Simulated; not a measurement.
# K2Se4Nb2, PBEsol +U with spin-orbit coupling: a self-consistent calculation at fixed positions

Program: an electronic-structure code (development build), plane waves with its own PAW datasets. The cell matches entry 1538427 of the Crystallography Open Database, at 0.973 times its volume per atom.

## Input

Lengths are in Å, energies in eV and positions fractional. Keys for the starting density, mixing and convergence are left out.

```yaml
crystal:
  lattice:
    - [3.448648, 0.0, 0.0]
    - [-1.724324, 2.986618, 0.0]
    - [0.0, 0.0, 16.886482]
  atoms:
    - { symbol: K, position: [0.0, 0.0, 0.0] }
    - { symbol: K, position: [0.0, 0.0, 0.5] }
    - { symbol: Se, position: [0.3333, 0.6667, 0.152] }
    - { symbol: Se, position: [0.6666, 0.3333, 0.652] }
    - { symbol: Se, position: [0.3333, 0.6667, 0.348] }
    - { symbol: Se, position: [0.6667, 0.3334, 0.848] }
    - { symbol: Nb, position: [0.0, 0.0, 0.25], spin: 1, spin_axis: [0.0, 0.0, 1.0] }
    - { symbol: Nb, position: [0.0, 0.0, 0.75], spin: 1, spin_axis: [0.0, 0.0, 1.0] }
kpoints:
  mp_grid: { grid: [6, 6, 1], shift: [0.0, 0.0, 0.5] }
magnetization:
  noncollinear: true
  spin_orbit: true
scf:
  occupations: { method: gaussian, width: 0.0117 }
hamiltonian:
  pseudopotentials: { kind: paw_fr }
  xc: pbesol
  hubbard:
    projectors: all-electron-ortho-atomic
    sites: [{ species: Nb, l: d, u_eff: 2.31 }]
basis:
  ecutwfc: 420
```

## Result

- Free energy: -33724.9670 eV per cell, -4215.6209 eV per atom (its zero depends on the PAW datasets)
- Energy extrapolated to zero smearing: -33724.9670 eV per cell
- Valence electrons: 108
- k-points at the start of the run: 21
- Spin: spinor wavefunctions, with every site's spin moment under 0.01 μB

Electrons near each atom are the smooth valence density's integral over a sphere (radii in Å: K 1.40, Se 1.40, Nb 1.40). The spheres may overlap, only waves up to 11 Å⁻¹ are summed, and the values aren't ionic charges.

| Atom | Electrons |
|---|---|
| K 1 | 7.91 |
| K 2 | 7.91 |
| Se 3 | 15.25 |
| Se 4 | 15.25 |
| Se 5 | 15.25 |
| Se 6 | 15.25 |
| Nb 7 | 11.48 |
| Nb 8 | 11.48 |

Eigenvalues of the Hubbard occupation matrices (spin and orbital together):

- Nb 7 4d: 0.37 0.37 0.37 0.37 0.43 0.43 0.46 0.46 0.55 0.55
- Nb 8 4d: 0.37 0.37 0.37 0.37 0.43 0.43 0.46 0.46 0.55 0.55

Long-wave Fourier components of the smooth valence density, as its integral over the cell times exp(-iG·r), in electrons:

| h k l | d, Å | Re | Im |
|---|---|---|---|
| 0 0 2 | 8.443 | -27.7 | 0.00 |
| 0 0 4 | 4.222 | -9.84 | 0.00 |
| 0 1 0 | 2.987 | 1.77 | 0.00 |
| 1 0 0 | 2.987 | 1.77 | 0.00 |
| 1 -1 0 | 2.987 | 1.77 | -0.01 |
| 0 1 1 | 2.941 | 30.4 | 0.00 |
| 0 1 -1 | 2.941 | -30.4 | 0.01 |
| 1 0 1 | 2.941 | -30.4 | 0.00 |
| 1 0 -1 | 2.941 | 30.4 | 0.01 |
| 1 -1 1 | 2.941 | 30.4 | 0.01 |
| 1 -1 -1 | 2.941 | -30.4 | -0.01 |
| 0 1 2 | 2.816 | 3.91 | -0.01 |
| 0 1 -2 | 2.816 | 3.91 | 0.00 |
| 1 0 2 | 2.816 | 3.91 | 0.01 |

This state isn't known to be the ground state.
